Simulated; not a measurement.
# O2Ag2, a composed functional: a self-consistent calculation at fixed positions

Program: an electronic-structure code (development build), plane waves with its own PAW datasets. The cell is a crystal's, with a point defect. It was generated, and needn't be a real material.

## Input

Lengths are in Å, energies in eV and positions fractional. Keys for the starting density, mixing and convergence are left out.

```yaml
crystal:
  lattice:
    - [0.1224, 2.93929, -0.052884]
    - [4.59119, 0.185356, -0.004607]
    - [2.3618, 1.649328, -5.170353]
  atoms:
    - { symbol: O, position: [0.411875, 0.79643, 0.254751] }
    - { symbol: O, position: [0.551527, 0.151047, 0.696265] }
    - { symbol: Ag, position: [0.423191, 0.33716, 0.298713] }
    - { symbol: Ag, position: [0.494207, 0.659061, 0.763676] }
kpoints:
  mp_grid: { grid: [6, 4, 4], shift: [0.5, 0.5, 0.5] }
magnetization:
  spin_polarized: false
scf:
  occupations: { method: gaussian, width: 0.1416 }
  lower_state_search: "off"
hamiltonian:
  pseudopotentials: { kind: paw }
  xc: { exchange: r2scan, correlation: pbe }
basis:
  ecutwfc: 500
```

## Result

- Free energy: -16335.9188 eV per cell, -4083.9797 eV per atom (its zero depends on the PAW datasets)
- Energy extrapolated to zero smearing: -16335.8849 eV per cell
- Valence electrons: 50
- k-points at the start of the run: 48
- Spin: not polarised

Electrons near each atom are the smooth valence density's integral over a sphere (radii in Å: O 0.95, Ag 1.40). The spheres may overlap, only waves up to 11 Å⁻¹ are summed, and the values aren't ionic charges.

| Atom | Electrons |
|---|---|
| O 1 | 5.37 |
| O 2 | 5.40 |
| Ag 3 | 17.93 |
| Ag 4 | 17.82 |

Long-wave Fourier components of the smooth valence density, as its integral over the cell times exp(-iG·r), in electrons:

| h k l | d, Å | Re | Im |
|---|---|---|---|
| 0 0 1 | 5.139 | -5.41 | 0.43 |
| 0 1 0 | 4.183 | -11.4 | 0.61 |
| 0 1 1 | 4.183 | -15.2 | 6.95 |
| 1 0 1 | 2.845 | -4.78 | -0.79 |
| 1 0 0 | 2.793 | -29.9 | -6.79 |
| 0 1 -1 | 2.744 | 12.8 | 4.29 |
| 0 1 2 | 2.743 | 9.96 | -8.89 |
| 0 0 2 | 2.570 | -26.9 | 6.09 |
| 1 1 1 | 2.566 | 13.1 | -1.69 |
| 1 -1 0 | 2.382 | 8.54 | 3.90 |
| 1 1 2 | 2.324 | -8.33 | 2.77 |
| 0 2 1 | 2.290 | 24.2 | -0.37 |
| 1 1 0 | 2.268 | 6.21 | 1.66 |
| 1 0 2 | 2.266 | 25.7 | 0.21 |

This state isn't known to be the ground state.
